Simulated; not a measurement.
# Tl3Pd3Lu3Ti2Gd2Si2, a composed functional +U: a self-consistent calculation at fixed positions

Program: an electronic-structure code (development build), plane waves with its own PAW datasets. The cell is a stack of two films. It was generated, and needn't be a real material.

## Input

Lengths are in Å, energies in eV and positions fractional. Keys for the starting density, mixing and convergence are left out.

```yaml
crystal:
  lattice:
    - [7.754711, 0.007062, 0.001806]
    - [-0.003601, -3.953239, -0.003111]
    - [0.002642, 0.008925, 11.360014]
  atoms:
    - { symbol: Tl, position: [0.283084, 0.987624, 0.057694] }
    - { symbol: Tl, position: [0.392531, 0.996296, 0.506558] }
    - { symbol: Tl, position: [0.91988, 0.026984, 0.219845] }
    - { symbol: Pd, position: [0.061332, 0.528694, 0.077633] }
    - { symbol: Pd, position: [0.052514, 0.027247, 0.439876] }
    - { symbol: Pd, position: [0.536446, 0.059802, 0.226111] }
    - { symbol: Lu, position: [0.651399, 0.504165, 0.048896] }
    - { symbol: Lu, position: [0.254571, 0.495519, 0.299166] }
    - { symbol: Lu, position: [0.773349, 0.577204, 0.403933] }
    - { symbol: Ti, position: [0.256883, 0.910816, 0.72821] }
    - { symbol: Ti, position: [0.249446, 0.383488, 0.899889] }
    - { symbol: Gd, position: [0.912615, 0.912247, 0.91003] }
    - { symbol: Gd, position: [0.609462, 0.386349, 0.721116] }
    - { symbol: Si, position: [0.49957, 0.941006, 0.900483] }
    - { symbol: Si, position: [0.013222, 0.386734, 0.713242] }
kpoints:
  mp_grid: { grid: [3, 5, 2], shift: [0.0, 0.5, 0.0] }
magnetization:
  spin_polarized: false
scf:
  occupations: { method: fermi_dirac }
hamiltonian:
  pseudopotentials: { kind: paw }
  xc: { exchange: slater, correlation: pbe }
  hubbard:
    projectors: all-electron-ortho-atomic
    sites:
      - { species: Gd, l: f, u_eff: 4.23 }
      - { species: Pd, l: d, u_eff: 3.86 }
      - { species: Ti, l: d, u_eff: 2.55 }
basis:
  ecutwfc: 420
```

## Result

- Free energy: -120887.5222 eV per cell, -8059.1681 eV per atom (its zero depends on the PAW datasets)
- Energy extrapolated to zero smearing: -120887.3311 eV per cell
- Valence electrons: 236
- k-points at the start of the run: 16
- Spin: not polarised

Electrons near each atom are the smooth valence density's integral over a sphere (radii in Å: Tl 1.40, Pd 1.40, Lu 1.40, Ti 1.40, Gd 1.40, Si 1.40). The spheres may overlap, only waves up to 11 Å⁻¹ are summed, and the values aren't ionic charges.

| Atom | Electrons |
|---|---|
| Tl 1 | 11.77 |
| Tl 2 | 11.35 |
| Tl 3 | 11.44 |
| Pd 4 | 17.66 |
| Pd 5 | 17.31 |
| Pd 6 | 17.30 |
| Lu 7 | 22.88 |
| Lu 8 | 22.73 |
| Lu 9 | 22.65 |
| Ti 10 | 10.76 |
| Ti 11 | 11.12 |
| Gd 12 | 15.99 |
| Gd 13 | 15.88 |
| Si 14 | 3.57 |
| Si 15 | 3.04 |

Eigenvalues of the Hubbard occupation matrices (for one spin):

- Pd 4 4d: 0.91 0.94 0.94 0.95 0.96
- Pd 5 4d: 0.93 0.94 0.95 0.95 0.95
- Pd 6 4d: 0.93 0.94 0.95 0.95 0.95
- Ti 10 3d: 0.19 0.19 0.23 0.34 0.41
- Ti 11 3d: 0.18 0.22 0.25 0.31 0.49
- Gd 12 4f: 0.00 0.00 0.01 0.94 0.96 0.96 0.97
- Gd 13 4f: 0.00 0.00 0.00 0.94 0.97 0.97 0.98

Long-wave Fourier components of the smooth valence density, as its integral over the cell times exp(-iG·r), in electrons:

| h k l | d, Å | Re | Im |
|---|---|---|---|
| 0 0 1 | 11.360 | 20.4 | -41.9 |
| 1 0 0 | 7.755 | 3.88 | -5.73 |
| 1 0 1 | 6.406 | 0.36 | -5.42 |
| 1 0 -1 | 6.403 | 0.25 | 9.41 |
| 0 0 2 | 5.680 | 5.85 | 18.5 |
| 1 0 2 | 4.583 | 19.4 | 33.9 |
| 1 0 -2 | 4.581 | 19.1 | -10.4 |
| 0 1 0 | 3.953 | -14.6 | -0.05 |
| 2 0 0 | 3.877 | -17.5 | -17.2 |
| 0 0 3 | 3.787 | 18.4 | -32.9 |
| 0 1 -1 | 3.735 | -16.7 | -11.5 |
| 0 1 1 | 3.732 | -10.6 | 10.7 |
| 2 0 1 | 3.670 | 5.50 | -12.7 |
| 2 0 -1 | 3.669 | 7.96 | -19.1 |

This state isn't known to be the ground state.
